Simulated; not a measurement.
# Te8W8, a composed functional: a self-consistent calculation at fixed positions

Program: an electronic-structure code (development build), plane waves with its own PAW datasets. The cell is a known structure type with other elements put in, then strained and with its atoms displaced. It was generated, and needn't be a real material.

## Input

Lengths are in Å, energies in eV and positions fractional. Keys for the starting density, mixing and convergence are left out.

```yaml
crystal:
  lattice:
    - [3.696783, 6.285482, -0.102154]
    - [-7.307482, -0.049709, 0.09754]
    - [-0.095538, -0.060377, 7.08392]
  atoms:
    - { symbol: Te, position: [0.677483, 0.338686, 0.825656] }
    - { symbol: Te, position: [0.339145, 0.667901, 0.320607] }
    - { symbol: W, position: [0.000782, 0.000756, 0.555371] }
    - { symbol: W, position: [0.006955, 0.010394, 0.055038] }
    - { symbol: W, position: [0.517629, 0.030591, 0.547909] }
    - { symbol: W, position: [0.495583, 0.512281, 0.05482] }
    - { symbol: W, position: [0.970946, 0.482412, 0.555924] }
    - { symbol: W, position: [0.490377, 0.978817, 0.058865] }
    - { symbol: W, position: [0.501573, 0.488559, 0.555743] }
    - { symbol: W, position: [0.016901, 0.509094, 0.058237] }
    - { symbol: Te, position: [0.838819, 0.659503, 0.297308] }
    - { symbol: Te, position: [0.164238, 0.824056, 0.803013] }
    - { symbol: Te, position: [0.338268, 0.165937, 0.299312] }
    - { symbol: Te, position: [0.161087, 0.336274, 0.810619] }
    - { symbol: Te, position: [0.829673, 0.165486, 0.297134] }
    - { symbol: Te, position: [0.658307, 0.829869, 0.790173] }
kpoints:
  mp_grid: { grid: [3, 3, 3], shift: [0.5, 0.0, 0.5] }
magnetization:
  spin_polarized: false
scf:
  occupations: { method: fermi_dirac }
  lower_state_search: "off"
hamiltonian:
  pseudopotentials: { kind: paw }
  xc: { exchange: r2scan, correlation: pbe }
basis:
  ecutwfc: 500
```

## Result

- Free energy: -139100.4142 eV per cell, -8693.7759 eV per atom (its zero depends on the PAW datasets)
- Energy extrapolated to zero smearing: -139100.1851 eV per cell
- Valence electrons: 240
- k-points at the start of the run: 14
- Spin: not polarised

Electrons near each atom are the smooth valence density's integral over a sphere (radii in Å: Te 1.40, W 1.40). The spheres may overlap, only waves up to 11 Å⁻¹ are summed, and the values aren't ionic charges.

| Atom | Electrons |
|---|---|
| Te 1 | 14.46 |
| Te 2 | 14.45 |
| W 3 | 12.37 |
| W 4 | 12.42 |
| W 5 | 12.47 |
| W 6 | 12.45 |
| W 7 | 12.48 |
| W 8 | 12.47 |
| W 9 | 12.42 |
| W 10 | 12.56 |
| Te 11 | 14.45 |
| Te 12 | 14.43 |
| Te 13 | 14.48 |
| Te 14 | 14.47 |
| Te 15 | 14.49 |
| Te 16 | 14.43 |

Long-wave Fourier components of the smooth valence density, as its integral over the cell times exp(-iG·r), in electrons:

| h k l | d, Å | Re | Im |
|---|---|---|---|
| 0 0 1 | 7.081 | 0.93 | -1.42 |
| 1 -1 0 | 6.346 | -3.21 | 0.60 |
| 0 1 0 | 6.273 | -2.10 | -1.40 |
| 1 0 0 | 6.260 | -0.06 | 1.52 |
| 1 -1 -1 | 4.802 | 0.67 | 1.78 |
| 0 1 1 | 4.730 | -1.84 | 0.68 |
| 1 0 -1 | 4.729 | 2.91 | -5.02 |
| 0 1 -1 | 4.662 | -0.96 | 3.40 |
| 1 -1 1 | 4.653 | -1.28 | 2.69 |
| 1 0 1 | 4.651 | 0.62 | -2.16 |
| 1 -2 0 | 3.652 | 0.94 | 0.71 |
| 2 -1 0 | 3.644 | 0.38 | -4.28 |
| 1 1 0 | 3.603 | 0.89 | -2.40 |
| 0 0 2 | 3.541 | -11.1 | 9.51 |

This state isn't known to be the ground state.
